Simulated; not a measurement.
# In2Sb4Se8Br2, r2SCAN: a self-consistent calculation at fixed positions

Program: an electronic-structure code (development build), plane waves with its own PAW datasets. The cell is strained, with displaced atoms. It was generated, and needn't be a real material.

## Input

Lengths are in Å, energies in eV and positions fractional. Keys for the starting density, mixing and convergence are left out.

```yaml
crystal:
  lattice:
    - [-0.004795, 3.950771, -0.004281]
    - [10.131484, -1.98783, -0.035748]
    - [-4.601604, 1.992346, -10.260015]
  atoms:
    - { symbol: In, position: [0.286185, 0.117759, 0.425277] }
    - { symbol: In, position: [0.727903, 0.904093, 0.558502] }
    - { symbol: Sb, position: [0.008611, 0.296254, 0.235664] }
    - { symbol: Sb, position: [0.970771, 0.700666, 0.777013] }
    - { symbol: Sb, position: [0.280434, 0.700058, 0.093651] }
    - { symbol: Sb, position: [0.709016, 0.339724, 0.921114] }
    - { symbol: Se, position: [0.294295, 0.116207, 0.654101] }
    - { symbol: Se, position: [0.781466, 0.913948, 0.330714] }
    - { symbol: Se, position: [0.682568, 0.483894, 0.121693] }
    - { symbol: Se, position: [0.219592, 0.472764, 0.832018] }
    - { symbol: Se, position: [0.451238, 0.112191, 0.19518] }
    - { symbol: Se, position: [0.458409, 0.862604, 0.808127] }
    - { symbol: Se, position: [0.053978, 0.158194, 0.963632] }
    - { symbol: Se, position: [0.887165, 0.849512, 0.018241] }
    - { symbol: Br, position: [0.934507, 0.339553, 0.546445] }
    - { symbol: Br, position: [0.033442, 0.653008, 0.461829] }
kpoints:
  mp_grid: { grid: [5, 2, 2], shift: [0.0, 0.0, 0.0] }
magnetization:
  spin_polarized: false
scf:
  occupations: { method: fermi_dirac, width: 0.0516 }
  lower_state_search: "off"
hamiltonian:
  pseudopotentials: { kind: paw }
  xc: r2scan
basis:
  ecutwfc: 500
```

## Result

- Free energy: -86633.7855 eV per cell, -5414.6116 eV per atom (its zero depends on the PAW datasets)
- Energy extrapolated to zero smearing: -86633.7838 eV per cell
- Valence electrons: 228
- k-points at the start of the run: 12
- Spin: not polarised

Electrons near each atom are the smooth valence density's integral over a sphere (radii in Å: In 1.40, Sb 1.40, Se 1.40, Br 1.40). The spheres may overlap, only waves up to 11 Å⁻¹ are summed, and the values aren't ionic charges.

| Atom | Electrons |
|---|---|
| In 1 | 11.47 |
| In 2 | 11.27 |
| Sb 3 | 12.93 |
| Sb 4 | 13.22 |
| Sb 5 | 12.81 |
| Sb 6 | 13.42 |
| Se 7 | 14.99 |
| Se 8 | 15.10 |
| Se 9 | 15.40 |
| Se 10 | 15.01 |
| Se 11 | 15.09 |
| Se 12 | 15.24 |
| Se 13 | 14.94 |
| Se 14 | 15.07 |
| Br 15 | 6.10 |
| Br 16 | 6.05 |

Long-wave Fourier components of the smooth valence density, as its integral over the cell times exp(-iG·r), in electrons:

| h k l | d, Å | Re | Im |
|---|---|---|---|
| 0 0 1 | 10.275 | 36.4 | 1.59 |
| 0 1 0 | 9.258 | 24.8 | -5.26 |
| 0 1 -1 | 8.905 | -12.2 | 10.1 |
| 0 1 1 | 5.806 | -40.3 | -4.37 |
| 0 1 -2 | 5.547 | 4.86 | -1.53 |
| 0 0 2 | 5.138 | -2.96 | 2.18 |
| 0 2 -1 | 5.059 | -5.75 | 14.0 |
| 0 2 0 | 4.629 | -8.55 | 8.52 |
| 0 2 -2 | 4.453 | 18.4 | 2.52 |
| 0 1 2 | 3.874 | 2.94 | 1.17 |
| 1 -1 1 | 3.860 | -5.71 | -6.81 |
| 1 0 0 | 3.854 | 14.1 | -1.45 |
| 0 1 -3 | 3.744 | -11.7 | -17.8 |
| 1 0 1 | 3.741 | 24.3 | 6.20 |

This state isn't known to be the ground state.
